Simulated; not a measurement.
# AuTb2Si4Al6, a composed functional: a self-consistent calculation at fixed positions

Program: an electronic-structure code (development build), plane waves with its own PAW datasets. The cell is a slab in vacuum. It was generated, and needn't be a real material.

## Input

Lengths are in Å, energies in eV and positions fractional. Keys for the starting density, mixing and convergence are left out.

```yaml
crystal:
  lattice:
    - [4.222456, 0.0, 0.0]
    - [-0.039519, 17.718322, 0.0]
    - [0.0, 0.0, 20.02829529]
  atoms:
    - { symbol: Au, position: [0.487567, 0.945586, 0.56404669] }
    - { symbol: Tb, position: [0.39037, 0.26317, 0.52458328] }
    - { symbol: Tb, position: [0.960002, 0.703389, 0.42691854] }
    - { symbol: Si, position: [0.894012, 0.36644, 0.48272025] }
    - { symbol: Si, position: [0.400092, 0.591305, 0.46626202] }
    - { symbol: Al, position: [0.899233, 0.011452, 0.52396956] }
    - { symbol: Al, position: [0.537078, 0.942302, 0.44861398] }
    - { symbol: Al, position: [0.470911, 0.447333, 0.43385936] }
    - { symbol: Al, position: [0.99932, 0.553911, 0.52612053] }
    - { symbol: Si, position: [0.875557, 0.147968, 0.57165003] }
    - { symbol: Si, position: [0.944464, 0.741548, 0.57560043] }
    - { symbol: Al, position: [0.902417, 0.147293, 0.42439958] }
    - { symbol: Al, position: [0.467954, 0.826319, 0.53997631] }
kpoints:
  mp_grid: { grid: [4, 1, 1], shift: [0.5, 0.5, 0.0] }
magnetization:
  spin_polarized: false
scf:
  occupations: { method: fermi_dirac }
  lower_state_search: "off"
hamiltonian:
  pseudopotentials: { kind: paw }
  xc: { exchange: { pbe: 0.51, slater: 0.49 }, correlation: pbe }
efield:
  axis: 3
  dipole_correction: true
basis:
  ecutwfc: 420
```

## Result

- Free energy: -38124.5041 eV per cell, -2932.6542 eV per atom (its zero depends on the PAW datasets)
- Energy extrapolated to zero smearing: -38123.5072 eV per cell
- Valence electrons: 91
- k-points at the start of the run: 2
- Spin: not polarised

Electrons near each atom are the smooth valence density's integral over a sphere (radii in Å: Au 1.40, Tb 1.40, Si 1.40, Al 1.40). The spheres may overlap, only waves up to 11 Å⁻¹ are summed, and the values aren't ionic charges.

| Atom | Electrons |
|---|---|
| Au 1 | 18.17 |
| Tb 2 | 16.79 |
| Tb 3 | 16.82 |
| Si 4 | 3.04 |
| Si 5 | 3.30 |
| Al 6 | 2.29 |
| Al 7 | 2.05 |
| Al 8 | 1.77 |
| Al 9 | 1.91 |
| Si 10 | 2.90 |
| Si 11 | 2.85 |
| Al 12 | 1.57 |
| Al 13 | 2.33 |

Long-wave Fourier components of the smooth valence density, as its integral over the cell times exp(-iG·r), in electrons:

| h k l | d, Å | Re | Im |
|---|---|---|---|
| 0 0 1 | 20.028 | -83.6 | 2.48 |
| 0 1 0 | 17.718 | 10.2 | 6.54 |
| 0 1 1 | 13.271 | -3.02 | 6.11 |
| 0 1 -1 | 13.271 | -14.9 | -15.0 |
| 0 0 2 | 10.014 | 64.2 | -5.06 |
| 0 2 0 | 8.859 | -15.4 | 1.92 |
| 0 1 2 | 8.718 | -5.25 | -19.8 |
| 0 1 -2 | 8.718 | 16.5 | 17.4 |
| 0 2 1 | 8.102 | 6.66 | 3.64 |
| 0 2 -1 | 8.102 | 22.3 | -8.52 |
| 0 0 3 | 6.676 | -38.9 | 7.67 |
| 0 2 2 | 6.635 | 1.89 | -6.94 |
| 0 2 -2 | 6.635 | -25.9 | 14.3 |
| 0 1 3 | 6.247 | 12.8 | 31.1 |

This state isn't known to be the ground state.
